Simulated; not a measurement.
# Th2Ni4, PBE: a self-consistent calculation at fixed positions

Program: an electronic-structure code (development build), plane waves with its own PAW datasets. The cell is strained, with displaced atoms. It was generated, and needn't be a real material.

## Input

Lengths are in Å, energies in eV and positions fractional. Keys for the starting density, mixing and convergence are left out.

```yaml
crystal:
  lattice:
    - [1.954366, 3.306517, -0.04206]
    - [-2.087995, 3.383667, -0.089016]
    - [0.091024, -0.146699, 7.646159]
  atoms:
    - { symbol: Th, position: [0.005532, 0.99495, 0.008418] }
    - { symbol: Th, position: [0.014211, 0.986957, 0.490337] }
    - { symbol: Ni, position: [0.318421, 0.336281, 0.263365], spin: 2, spin_axis: [0.0119, -0.01918, 0.99975] }
    - { symbol: Ni, position: [0.320048, 0.327196, 0.750875], spin: -2, spin_axis: [0.0119, -0.01918, 0.99975] }
    - { symbol: Ni, position: [0.659488, 0.678435, 0.251021], spin: 2, spin_axis: [0.0119, -0.01918, 0.99975] }
    - { symbol: Ni, position: [0.653499, 0.674295, 0.74594], spin: -2, spin_axis: [0.0119, -0.01918, 0.99975] }
kpoints:
  mp_grid: { grid: [5, 5, 3], shift: [0.5, 0.0, 0.5] }
magnetization:
  noncollinear: true
  spin_orbit: false
scf:
  occupations: { method: cold, width: 0.0875 }
hamiltonian:
  pseudopotentials: { kind: paw }
  xc: pbe
basis:
  ecutwfc: 420
```

## Result

- Free energy: -49828.4069 eV per cell, -8304.7345 eV per atom (its zero depends on the PAW datasets)
- Energy extrapolated to zero smearing: -49828.4077 eV per cell
- Valence electrons: 96
- k-points at the start of the run: 38
- Spin: spinor wavefunctions
- Total spin moment of the cell: about (0.0, 0.0, 0.1) μB

Electrons near each atom are the smooth valence density's integral over a sphere (radii in Å: Th 1.40, Ni 1.38). The spheres may overlap, only waves up to 11 Å⁻¹ are summed, and the values aren't ionic charges. The spin moments are the program's own, under a smooth weight round each atom that overlaps its neighbours', so an atom can show some of a neighbour's spin and they needn't add up to the total.

| Atom | Electrons | Spin moment (x, y, z), μB |
|---|---|---|
| Th 1 | 8.59 | 0.00, 0.00, 0.00 |
| Th 2 | 8.64 | 0.00, 0.00, 0.00 |
| Ni 3 | 18.09 | 0.00, 0.00, 0.01 |
| Ni 4 | 17.95 | 0.00, 0.00, 0.06 |
| Ni 5 | 18.10 | 0.00, 0.00, 0.01 |
| Ni 6 | 17.95 | 0.00, 0.00, 0.06 |

Long-wave Fourier components of the smooth valence density, as the integral over the cell of the density times exp(-iG·r), in electrons:

| h k l | d, Å | Re | Im |
|---|---|---|---|
| 0 0 1 | 7.640 | -1.90 | -1.08 |
| 0 0 2 | 3.820 | -48.6 | 2.21 |
| 0 1 0 | 3.517 | -17.2 | 1.29 |
| 1 0 0 | 3.400 | -18.5 | -2.77 |
| 1 1 0 | 3.341 | -21.6 | -1.62 |
| 0 1 -1 | 3.244 | 0.14 | 0.48 |
| 0 1 1 | 3.148 | 1.40 | 0.20 |
| 1 0 -1 | 3.107 | 0.46 | 1.90 |
| 1 0 1 | 3.105 | 0.95 | -0.20 |
| 1 1 -1 | 3.105 | 0.04 | -0.25 |
| 1 1 1 | 3.019 | 1.57 | -0.72 |
| 0 1 -2 | 2.640 | 27.0 | 0.46 |
| 1 1 -2 | 2.564 | 34.3 | 2.49 |
| 0 0 3 | 2.547 | 4.08 | -1.23 |

This state isn't known to be the ground state.
